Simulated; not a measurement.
# Zn2Sb2Ca, a composed functional: a self-consistent calculation at fixed positions

Program: an electronic-structure code (development build), plane waves with its own PAW datasets. The cell is a known structure type with other elements put in, then strained and with its atoms displaced. It was generated, and needn't be a real material.

## Input

Lengths are in Å, energies in eV and positions fractional. Keys for the starting density, mixing and convergence are left out.

```yaml
crystal:
  lattice:
    - [2.201584, 3.80899, 0.010922]
    - [-2.194506, 3.804904, 0.024398]
    - [-0.022021, 0.033323, 7.087201]
  atoms:
    - { symbol: Zn, position: [0.329569, 0.35016, 0.627102] }
    - { symbol: Zn, position: [0.646646, 0.669213, 0.364138] }
    - { symbol: Sb, position: [0.321547, 0.335462, 0.233778] }
    - { symbol: Sb, position: [0.656071, 0.68626, 0.75835] }
    - { symbol: Ca, position: [0.015846, 0.994215, 0.998307] }
kpoints:
  mp_grid: { grid: [5, 5, 3], shift: [0.0, 0.5, 0.0] }
magnetization:
  spin_polarized: false
scf:
  occupations: { method: fermi_dirac }
  lower_state_search: "off"
hamiltonian:
  pseudopotentials: { kind: paw }
  xc: { exchange: rpw86, correlation: lda }
basis:
  ecutwfc: 420
```

## Result

- Free energy: -21808.2008 eV per cell, -4361.6402 eV per atom (its zero depends on the PAW datasets)
- Energy extrapolated to zero smearing: -21808.1970 eV per cell
- Valence electrons: 64
- k-points at the start of the run: 38
- Spin: not polarised

Electrons near each atom are the smooth valence density's integral over a sphere (radii in Å: Zn 1.40, Sb 1.40, Ca 1.40). The spheres may overlap, only waves up to 11 Å⁻¹ are summed, and the values aren't ionic charges.

| Atom | Electrons |
|---|---|
| Zn 1 | 11.28 |
| Zn 2 | 11.28 |
| Sb 3 | 13.38 |
| Sb 4 | 13.37 |
| Ca 5 | 8.57 |

Long-wave Fourier components of the smooth valence density, as its integral over the cell times exp(-iG·r), in electrons:

| h k l | d, Å | Re | Im |
|---|---|---|---|
| 0 0 1 | 7.087 | -4.25 | -0.27 |
| 1 0 0 | 3.810 | -14.2 | -2.19 |
| 1 1 0 | 3.807 | -12.9 | -0.56 |
| 0 1 0 | 3.804 | -13.1 | 1.53 |
| 0 0 2 | 3.543 | -15.2 | -0.94 |
| 1 1 1 | 3.367 | 14.7 | -0.20 |
| 0 1 1 | 3.366 | 5.63 | 0.50 |
| 1 0 -1 | 3.357 | 17.8 | -0.16 |
| 1 0 1 | 3.355 | 6.04 | -0.44 |
| 1 1 -1 | 3.341 | 5.99 | -0.30 |
| 0 1 -1 | 3.338 | 18.1 | -0.98 |
| 1 1 2 | 2.606 | 30.2 | 1.35 |
| 0 1 2 | 2.606 | -2.57 | 0.27 |
| 1 0 -2 | 2.596 | 28.4 | -0.11 |

This state isn't known to be the ground state.
